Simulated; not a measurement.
# HgPtC6N6, a composed functional: a self-consistent calculation at fixed positions

Program: an electronic-structure code (development build), plane waves with its own PAW datasets. The cell is a known structure type with other elements put in, at an estimated volume. It was generated, and needn't be a real material.

## Input

Lengths are in Å, energies in eV and positions fractional. Keys for the starting density, mixing and convergence are left out.

```yaml
crystal:
  lattice:
    - [0.0, 5.441603, 5.441603]
    - [5.441603, 0.0, 5.441603]
    - [5.441603, 5.441603, 0.0]
  atoms:
    - { symbol: Hg, position: [0.5, 0.5, 0.5] }
    - { symbol: Pt, position: [0.0, 0.0, 0.0] }
    - { symbol: C, position: [0.193, 0.193, 0.807] }
    - { symbol: C, position: [0.807, 0.807, 0.193] }
    - { symbol: C, position: [0.807, 0.193, 0.193] }
    - { symbol: C, position: [0.193, 0.807, 0.807] }
    - { symbol: C, position: [0.193, 0.807, 0.193] }
    - { symbol: C, position: [0.807, 0.193, 0.807] }
    - { symbol: "N", position: [0.2969, 0.2969, 0.7031] }
    - { symbol: "N", position: [0.7031, 0.7031, 0.2969] }
    - { symbol: "N", position: [0.7031, 0.2969, 0.2969] }
    - { symbol: "N", position: [0.2969, 0.7031, 0.7031] }
    - { symbol: "N", position: [0.2969, 0.7031, 0.2969] }
    - { symbol: "N", position: [0.7031, 0.2969, 0.7031] }
kpoints:
  mp_grid: { grid: [3, 3, 3], shift: [0.0, 0.0, 0.0] }
magnetization:
  spin_polarized: false
scf:
  occupations: { method: fermi_dirac }
  lower_state_search: "off"
hamiltonian:
  pseudopotentials: { kind: paw }
  xc: { exchange: r2scan, correlation: pbe }
total_charge: -2
basis:
  ecutwfc: 500
```

## Result

- Free energy: -30164.4957 eV per cell, -2154.6068 eV per atom (its zero depends on the PAW datasets)
- Energy extrapolated to zero smearing: -30164.3787 eV per cell
- Valence electrons: 94
- k-points at the start of the run: 4
- Spin: not polarised

Electrons near each atom are the smooth valence density's integral over a sphere (radii in Å: Hg 1.40, Pt 1.40, C 1.06, N 1.02). The spheres may overlap, only waves up to 11 Å⁻¹ are summed, and the values aren't ionic charges.

| Atom | Electrons |
|---|---|
| Hg 1 | 18.84 |
| Pt 2 | 17.55 |
| C 3 | 4.80 |
| C 4 | 4.80 |
| C 5 | 4.80 |
| C 6 | 4.80 |
| C 7 | 4.80 |
| C 8 | 4.80 |
| N 9 | 5.50 |
| N 10 | 5.50 |
| N 11 | 5.50 |
| N 12 | 5.50 |
| N 13 | 5.50 |
| N 14 | 5.50 |

Long-wave Fourier components of the smooth valence density, as its integral over the cell times exp(-iG·r), in electrons:

| h k l | d, Å | Re | Im |
|---|---|---|---|
| 0 0 1 | 6.283 | -2.48 | 0.00 |
| 0 1 0 | 6.283 | -2.48 | 0.00 |
| 1 0 0 | 6.283 | -2.48 | 0.00 |
| 1 1 1 | 6.283 | -2.48 | 0.00 |
| 0 1 1 | 5.442 | 51.3 | 0.00 |
| 1 0 1 | 5.442 | 51.3 | 0.00 |
| 1 1 0 | 5.442 | 51.3 | 0.00 |
| 0 1 -1 | 3.848 | 19.6 | 0.00 |
| 1 0 -1 | 3.848 | 19.6 | 0.00 |
| 1 1 2 | 3.848 | 19.6 | 0.00 |
| 1 -1 0 | 3.848 | 19.6 | 0.00 |
| 1 2 1 | 3.848 | 19.6 | 0.00 |
| 2 1 1 | 3.848 | 19.6 | 0.00 |
| 0 1 2 | 3.281 | -1.14 | 0.00 |

This state isn't known to be the ground state.
